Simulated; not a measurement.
# CeTe, HSE06: a self-consistent calculation at fixed positions

Program: an electronic-structure code (development build), plane waves with its own PAW datasets. The cell is a known structure type with other elements put in, at an estimated volume. It was generated, and needn't be a real material.

## Input

Lengths are in Å, energies in eV and positions fractional. Keys for the starting density, mixing and convergence are left out.

```yaml
crystal:
  lattice:
    - [0.0, 3.142628, 3.142628]
    - [3.142628, 0.0, 3.142628]
    - [3.142628, 3.142628, 0.0]
  atoms:
    - { symbol: Ce, position: [0.0, 0.0, 0.0], spin: 1.0 }
    - { symbol: Te, position: [0.5, 0.5, 0.5] }
kpoints:
  mp_grid: { grid: [5, 5, 5], shift: [0, 0, 0] }
magnetization:
  spin_polarized: true
scf:
  occupations: { method: fermi_dirac, width: 0.0129 }
hamiltonian:
  pseudopotentials: { kind: paw }
  xc: hse06
basis:
  ecutwfc: 420
```

## Result

- Free energy: -13566.7962 eV per cell, -6783.3981 eV per atom (its zero depends on the PAW datasets)
- Energy extrapolated to zero smearing: -13566.7960 eV per cell
- Valence electrons: 28
- k-points at the start of the run: 10
- Spin: collinear
- Total spin moment of the cell: about 1.2 μB

Electrons near each atom are the smooth valence density's integral over a sphere (radii in Å: Ce 1.40, Te 1.40). The spheres may overlap, only waves up to 11 Å⁻¹ are summed, and the values aren't ionic charges. The spin moments are the program's own, from other spheres that don't overlap.

| Atom | Electrons | Spin moment, μB |
|---|---|---|
| Ce 1 | 9.31 | 1.08 |
| Te 2 | 14.31 | 0.01 |

Long-wave Fourier components of the smooth valence density, as its integral over the cell times exp(-iG·r), in electrons:

| h k l | d, Å | Re | Im |
|---|---|---|---|
| 0 0 1 | 3.629 | -4.94 | 0.00 |
| 0 1 0 | 3.629 | -4.94 | 0.00 |
| 1 0 0 | 3.629 | -4.94 | 0.00 |
| 1 1 1 | 3.629 | -4.94 | 0.00 |
| 0 1 1 | 3.143 | 14.7 | 0.00 |
| 1 0 1 | 3.143 | 14.7 | 0.00 |
| 1 1 0 | 3.143 | 14.7 | 0.00 |
| 1 -1 0 | 2.222 | 9.15 | 0.00 |
| 0 1 -1 | 2.222 | 9.15 | 0.00 |
| 1 0 -1 | 2.222 | 9.15 | 0.00 |
| 1 2 1 | 2.222 | 9.15 | 0.00 |
| 2 1 1 | 2.222 | 9.15 | 0.00 |
| 1 1 2 | 2.222 | 9.15 | 0.00 |
| 0 1 2 | 1.895 | -4.29 | 0.00 |

This state isn't known to be the ground state. A hybrid can settle in a wrong state on a partly filled d or f shell, so these values are doubtful.
